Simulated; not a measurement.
# S6Al4, a composed functional: a self-consistent calculation at fixed positions

Program: an electronic-structure code (development build), plane waves with its own PAW datasets. The cell is a known structure type with other elements put in, then strained and with its atoms displaced. It was generated, and needn't be a real material.

## Input

Lengths are in Å, energies in eV and positions fractional. Keys for the starting density, mixing and convergence are left out.

```yaml
crystal:
  lattice:
    - [-0.007342, 6.59187, 0.085971]
    - [5.613889, -3.302306, -0.059161]
    - [3.649611, -0.084193, -6.161723]
  atoms:
    - { symbol: S, position: [0.7209, 0.329188, 0.011808] }
    - { symbol: S, position: [0.593064, 0.343134, 0.44466] }
    - { symbol: S, position: [0.059259, 0.981759, 0.982673] }
    - { symbol: S, position: [0.950338, 0.070564, 0.437681] }
    - { symbol: S, position: [0.42238, 0.665293, 0.01194] }
    - { symbol: S, position: [0.246164, 0.638786, 0.510682] }
    - { symbol: Al, position: [0.446111, 0.075232, 0.888542] }
    - { symbol: Al, position: [0.569697, 0.025127, 0.437509] }
    - { symbol: Al, position: [0.118828, 0.41502, 0.876858] }
    - { symbol: Al, position: [0.284287, 0.440018, 0.307834] }
kpoints:
  mp_grid: { grid: [4, 4, 3], shift: [0.5, 0.5, 0.5] }
magnetization:
  spin_polarized: false
scf:
  occupations: { method: fermi_dirac }
  lower_state_search: "off"
hamiltonian:
  pseudopotentials: { kind: paw }
  xc: { exchange: { slater: 0.44, rpw86: 0.56 }, correlation: pbe }
basis:
  ecutwfc: 420
```

## Result

- Free energy: -7443.8653 eV per cell, -744.3865 eV per atom (its zero depends on the PAW datasets)
- Energy extrapolated to zero smearing: -7443.8652 eV per cell
- Valence electrons: 48
- k-points at the start of the run: 24
- Spin: not polarised

Electrons near each atom are the smooth valence density's integral over a sphere (radii in Å: S 1.32, Al 1.40). The spheres may overlap, only waves up to 11 Å⁻¹ are summed, and the values aren't ionic charges.

| Atom | Electrons |
|---|---|
| S 1 | 5.31 |
| S 2 | 5.42 |
| S 3 | 5.25 |
| S 4 | 5.44 |
| S 5 | 5.68 |
| S 6 | 5.49 |
| Al 7 | 2.17 |
| Al 8 | 2.65 |
| Al 9 | 2.13 |
| Al 10 | 3.16 |

Long-wave Fourier components of the smooth valence density, as the integral over the cell of the density times exp(-iG·r), in electrons:

| h k l | d, Å | Re | Im |
|---|---|---|---|
| 0 0 1 | 6.150 | 0.92 | -3.50 |
| 1 0 0 | 5.469 | -1.88 | -2.54 |
| 1 -1 0 | 5.411 | -1.56 | 3.09 |
| 0 1 1 | 5.349 | -1.31 | 2.35 |
| 1 -1 -1 | 4.878 | 0.21 | -0.67 |
| 0 1 0 | 4.819 | -0.87 | -4.08 |
| 1 0 1 | 4.774 | 1.71 | 1.42 |
| 1 0 -1 | 3.630 | -1.82 | -0.18 |
| 1 -1 1 | 3.554 | 1.36 | -2.75 |
| 0 1 2 | 3.542 | 4.02 | 2.34 |
| 2 -1 0 | 3.295 | 12.3 | 0.79 |
| 1 -2 -1 | 3.256 | -0.02 | -9.40 |
| 1 1 1 | 3.249 | 0.91 | -8.83 |
| 1 -1 -2 | 3.119 | -1.95 | -1.54 |

This state isn't known to be the ground state.
